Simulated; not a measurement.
# S4GeHgCu2, PBE: a self-consistent calculation at fixed positions

Program: an electronic-structure code (development build), plane waves with its own PAW datasets. The cell matches entry 1532032 of the Crystallography Open Database, at 1.028 times its volume per atom.

## Input

Lengths are in Å, energies in eV and positions fractional. Keys for the starting density, mixing and convergence are left out.

```yaml
crystal:
  lattice:
    - [0.0, 5.538331, 0.0]
    - [5.538331, 0.0, 0.0]
    - [2.769165, 2.769165, -5.320171]
  atoms:
    - { symbol: S, position: [0.4, 0.4, 0.7358] }
    - { symbol: S, position: [0.6, 0.1358, 0.2642] }
    - { symbol: S, position: [0.8642, 0.8642, 0.7358] }
    - { symbol: S, position: [0.1358, 0.6, 0.2642] }
    - { symbol: Ge, position: [0.5, 0.5, 0.0] }
    - { symbol: Hg, position: [0.0, 0.0, 0.0] }
    - { symbol: Cu, position: [0.75, 0.25, 0.5] }
    - { symbol: Cu, position: [0.25, 0.75, 0.5] }
kpoints:
  mp_grid: { grid: [4, 4, 4], shift: [0.0, 0.0, 0.0] }
magnetization:
  spin_polarized: false
scf:
  occupations: { method: fermi_dirac }
  lower_state_search: "off"
hamiltonian:
  pseudopotentials: { kind: paw }
  xc: pbe
basis:
  ecutwfc: 420
```

## Result

- Free energy: -34969.3187 eV per cell, -4371.1648 eV per atom (its zero depends on the PAW datasets)
- Energy extrapolated to zero smearing: -34969.3110 eV per cell
- Valence electrons: 96
- k-points at the start of the run: 13
- Spin: not polarised

Electrons near each atom are the smooth valence density's integral over a sphere (radii in Å: S 1.32, Ge 1.40, Hg 1.40, Cu 1.40). The spheres may overlap, only waves up to 11 Å⁻¹ are summed, and the values aren't ionic charges.

| Atom | Electrons |
|---|---|
| S 1 | 5.42 |
| S 2 | 5.42 |
| S 3 | 5.42 |
| S 4 | 5.42 |
| Ge 5 | 13.15 |
| Hg 6 | 18.67 |
| Cu 7 | 18.69 |
| Cu 8 | 18.69 |

Long-wave Fourier components of the smooth valence density, as its integral over the cell times exp(-iG·r), in electrons:

| h k l | d, Å | Re | Im |
|---|---|---|---|
| 0 0 1 | 5.320 | -7.22 | 0.00 |
| 0 1 1 | 4.913 | 3.37 | 0.00 |
| 1 0 1 | 4.913 | 3.37 | 0.00 |
| 0 1 0 | 4.913 | 3.37 | 0.00 |
| 1 0 0 | 4.913 | 3.37 | 0.00 |
| 1 -1 0 | 3.916 | -6.30 | 0.00 |
| 1 1 1 | 3.916 | -6.30 | 0.00 |
| 1 -1 1 | 3.154 | 52.6 | 11.1 |
| 1 -1 -1 | 3.154 | 52.6 | -11.1 |
| 1 1 0 | 3.154 | 52.6 | 11.1 |
| 1 1 2 | 3.154 | 52.6 | -11.1 |
| 0 1 2 | 2.987 | 3.89 | 0.00 |
| 0 1 -1 | 2.987 | 3.89 | 0.00 |
| 1 0 2 | 2.987 | 3.89 | 0.00 |

This state isn't known to be the ground state.
